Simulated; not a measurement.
# NiCo2Se4, r2SCAN: a self-consistent calculation at fixed positions

Program: an electronic-structure code (development build), plane waves with its own PAW datasets. The cell is a known structure type with other elements put in, at an estimated volume. It was generated, and needn't be a real material.

## Input

Lengths are in Å, energies in eV and positions fractional. Keys for the starting density, mixing and convergence are left out.

```yaml
crystal:
  lattice:
    - [0.0, 3.625304, 0.0]
    - [6.241135, 0.0, 0.0]
    - [-2.910029, 1.812652, -5.38253]
  atoms:
    - { symbol: Ni, position: [0.0, 0.0, 0.0] }
    - { symbol: Co, position: [0.266, 0.712, 0.468] }
    - { symbol: Co, position: [0.734, 0.288, 0.532] }
    - { symbol: Se, position: [0.366, 0.981, 0.268] }
    - { symbol: Se, position: [0.634, 0.019, 0.732] }
    - { symbol: Se, position: [0.882, 0.455, 0.236] }
    - { symbol: Se, position: [0.118, 0.545, 0.764] }
kpoints:
  mp_grid: { grid: [5, 4, 4], shift: [0.0, 0.5, 0.0] }
magnetization:
  spin_polarized: false
scf:
  occupations: { method: fermi_dirac }
  lower_state_search: "off"
hamiltonian:
  pseudopotentials: { kind: paw }
  xc: r2scan
basis:
  ecutwfc: 500
```

## Result

- Free energy: -38022.7129 eV per cell, -5431.8161 eV per atom (its zero depends on the PAW datasets)
- Energy extrapolated to zero smearing: -38022.6488 eV per cell
- Valence electrons: 116
- k-points at the start of the run: 40
- Spin: not polarised

Electrons near each atom are the smooth valence density's integral over a sphere (radii in Å: Ni 1.38, Co 1.39, Se 1.40). The spheres may overlap, only waves up to 11 Å⁻¹ are summed, and the values aren't ionic charges.

| Atom | Electrons |
|---|---|
| Ni 1 | 17.66 |
| Co 2 | 16.71 |
| Co 3 | 16.71 |
| Se 4 | 15.09 |
| Se 5 | 15.09 |
| Se 6 | 15.10 |
| Se 7 | 15.10 |

Long-wave Fourier components of the smooth valence density, as its integral over the cell times exp(-iG·r), in electrons:

| h k l | d, Å | Re | Im |
|---|---|---|---|
| 0 1 0 | 5.490 | 9.95 | 0.00 |
| 0 0 1 | 5.383 | -14.3 | 0.00 |
| 0 1 -1 | 5.307 | 16.4 | 0.00 |
| 1 0 0 | 3.436 | 13.4 | 0.00 |
| 1 0 1 | 3.436 | 13.4 | 0.00 |
| 0 1 1 | 3.164 | 17.0 | 0.00 |
| 1 1 0 | 3.134 | 15.0 | 0.00 |
| 1 -1 1 | 3.134 | 15.0 | 0.00 |
| 0 2 -1 | 3.118 | 20.6 | 0.00 |
| 0 1 -2 | 3.059 | 19.0 | 0.00 |
| 0 2 0 | 2.745 | 28.8 | 0.00 |
| 1 1 1 | 2.732 | -43.1 | 0.00 |
| 1 -1 0 | 2.732 | -43.1 | 0.00 |
| 0 0 2 | 2.691 | -4.75 | 0.00 |

This state isn't known to be the ground state.
